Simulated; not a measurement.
# Os2B6Ge, r2SCAN with spin-orbit coupling: a self-consistent calculation at fixed positions

Program: an electronic-structure code (development build), plane waves with its own PAW datasets. The cell is a known structure type with other elements put in, at an estimated volume. It was generated, and needn't be a real material.

## Input

Lengths are in Å, energies in eV and positions fractional. Keys for the starting density, mixing and convergence are left out.

```yaml
crystal:
  lattice:
    - [0.0, 0.0, 2.939968]
    - [3.10867, -3.941756, 1.469984]
    - [3.10867, 3.941756, -1.469984]
  atoms:
    - { symbol: Os, position: [0.152, 0.848, 0.152] }
    - { symbol: Os, position: [0.848, 0.152, 0.848] }
    - { symbol: B, position: [0.33, 0.88, 0.54] }
    - { symbol: B, position: [0.67, 0.12, 0.46] }
    - { symbol: B, position: [0.67, 0.54, 0.88] }
    - { symbol: B, position: [0.33, 0.46, 0.12] }
    - { symbol: B, position: [0.5, 0.865, 0.865] }
    - { symbol: B, position: [0.5, 0.135, 0.135] }
    - { symbol: Ge, position: [0.0, 0.5, 0.5] }
kpoints:
  mp_grid: { grid: [6, 4, 4], shift: [0.5, 0.5, 0.5] }
magnetization:
  noncollinear: true
  spin_orbit: true
scf:
  occupations: { method: methfessel_paxton, width: 0.2569 }
hamiltonian:
  pseudopotentials: { kind: paw_fr }
  xc: r2scan
basis:
  ecutwfc: 500
```

## Result

- Free energy: -27975.9373 eV per cell, -3108.4375 eV per atom (its zero depends on the PAW datasets)
- Energy extrapolated to zero smearing: -27975.9380 eV per cell
- Valence electrons: 64
- k-points at the start of the run: 30
- Spin: spinor wavefunctions, with every site's spin moment under 0.01 μB

Electrons near each atom are the smooth valence density's integral over a sphere (radii in Å: Os 1.40, B 1.15, Ge 1.40). The spheres may overlap, only waves up to 11 Å⁻¹ are summed, and the values aren't ionic charges.

| Atom | Electrons |
|---|---|
| Os 1 | 16.45 |
| Os 2 | 16.45 |
| B 3 | 3.61 |
| B 4 | 3.61 |
| B 5 | 3.61 |
| B 6 | 3.61 |
| B 7 | 4.37 |
| B 8 | 4.37 |
| Ge 9 | 13.16 |

Long-wave Fourier components of the smooth valence density, as its integral over the cell times exp(-iG·r), in electrons:

| h k l | d, Å | Re | Im |
|---|---|---|---|
| 0 1 0 | 4.882 | 4.78 | 0.00 |
| 0 0 1 | 4.882 | 4.78 | 0.00 |
| 0 1 -1 | 3.942 | 3.19 | 0.00 |
| 0 1 1 | 3.109 | 23.2 | 0.00 |
| 1 0 0 | 2.755 | 13.8 | 0.00 |
| 1 1 -1 | 2.755 | 13.8 | 0.00 |
| 1 0 -1 | 2.658 | 6.64 | 0.00 |
| 1 1 0 | 2.658 | 6.64 | 0.00 |
| 0 2 0 | 2.441 | 5.17 | 0.00 |
| 0 0 2 | 2.441 | 5.17 | 0.00 |
| 0 2 -1 | 2.421 | -19.7 | 0.00 |
| 0 1 -2 | 2.421 | -19.7 | 0.00 |
| 1 0 1 | 2.204 | -13.5 | 0.00 |
| 1 1 -2 | 2.204 | -13.5 | 0.00 |

This state isn't known to be the ground state.
